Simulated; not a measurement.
# Si4Ni4Gd2, PBE: a self-consistent calculation at fixed positions

Program: an electronic-structure code (development build), plane waves with its own PAW datasets. The cell is disordered. It was generated, and needn't be a real material.

## Input

Lengths are in Å, energies in eV and positions fractional. Keys for the starting density, mixing and convergence are left out.

```yaml
crystal:
  lattice:
    - [6.242051, 0.831025, 0.767689]
    - [0.039254, 5.024308, 0.502091]
    - [-0.015503, 0.126541, 5.496071]
  atoms:
    - { symbol: Si, position: [0.896668, 0.160124, 0.65136] }
    - { symbol: Si, position: [0.557264, 0.377342, 0.731953] }
    - { symbol: Si, position: [0.2444, 0.519888, 0.002771] }
    - { symbol: Si, position: [0.651976, 0.329944, 0.199335] }
    - { symbol: Ni, position: [0.64615, 0.869579, 0.849514] }
    - { symbol: Ni, position: [0.93047, 0.526968, 0.344569] }
    - { symbol: Ni, position: [0.29889, 0.365332, 0.417663] }
    - { symbol: Ni, position: [0.103617, 0.732298, 0.637791] }
    - { symbol: Gd, position: [0.061926, 0.039779, 0.109407] }
    - { symbol: Gd, position: [0.51233, 0.832938, 0.372433] }
kpoints:
  mp_grid: { grid: [3, 4, 4], shift: [0.0, 0.0, 0.5] }
magnetization:
  spin_polarized: false
scf:
  occupations: { method: fermi_dirac }
  lower_state_search: "off"
hamiltonian:
  pseudopotentials: { kind: paw }
  xc: pbe
basis:
  ecutwfc: 420
```

## Result

- Free energy: -44553.3594 eV per cell, -4455.3359 eV per atom (its zero depends on the PAW datasets)
- Energy extrapolated to zero smearing: -44552.4977 eV per cell
- Valence electrons: 124
- k-points at the start of the run: 24
- Spin: not polarised

Electrons near each atom are the smooth valence density's integral over a sphere (radii in Å: Si 1.40, Ni 1.38, Gd 1.40). The spheres may overlap, only waves up to 11 Å⁻¹ are summed, and the values aren't ionic charges.

| Atom | Electrons |
|---|---|
| Si 1 | 3.50 |
| Si 2 | 3.47 |
| Si 3 | 3.46 |
| Si 4 | 3.41 |
| Ni 5 | 17.39 |
| Ni 6 | 17.79 |
| Ni 7 | 17.81 |
| Ni 8 | 17.65 |
| Gd 9 | 16.00 |
| Gd 10 | 15.99 |

Long-wave Fourier components of the smooth valence density, as its integral over the cell times exp(-iG·r), in electrons:

| h k l | d, Å | Re | Im |
|---|---|---|---|
| 1 0 0 | 6.237 | 10.2 | -8.07 |
| 0 0 1 | 5.426 | -21.6 | -13.7 |
| 0 1 0 | 4.964 | -0.50 | 21.5 |
| 1 0 1 | 4.324 | -6.81 | 10.2 |
| 1 1 0 | 4.173 | -20.9 | 7.58 |
| 1 0 -1 | 3.897 | 7.23 | 20.5 |
| 0 1 1 | 3.873 | 9.71 | 8.30 |
| 1 -1 0 | 3.648 | -0.02 | 11.1 |
| 1 1 1 | 3.596 | -6.64 | -3.46 |
| 0 1 -1 | 3.483 | 42.6 | -16.2 |
| 2 0 0 | 3.119 | 15.7 | -18.2 |
| 1 1 -1 | 3.079 | 29.2 | -21.0 |
| 1 -1 -1 | 3.051 | 15.8 | 11.1 |
| 1 -1 1 | 3.004 | 11.8 | 1.52 |

This state isn't known to be the ground state.
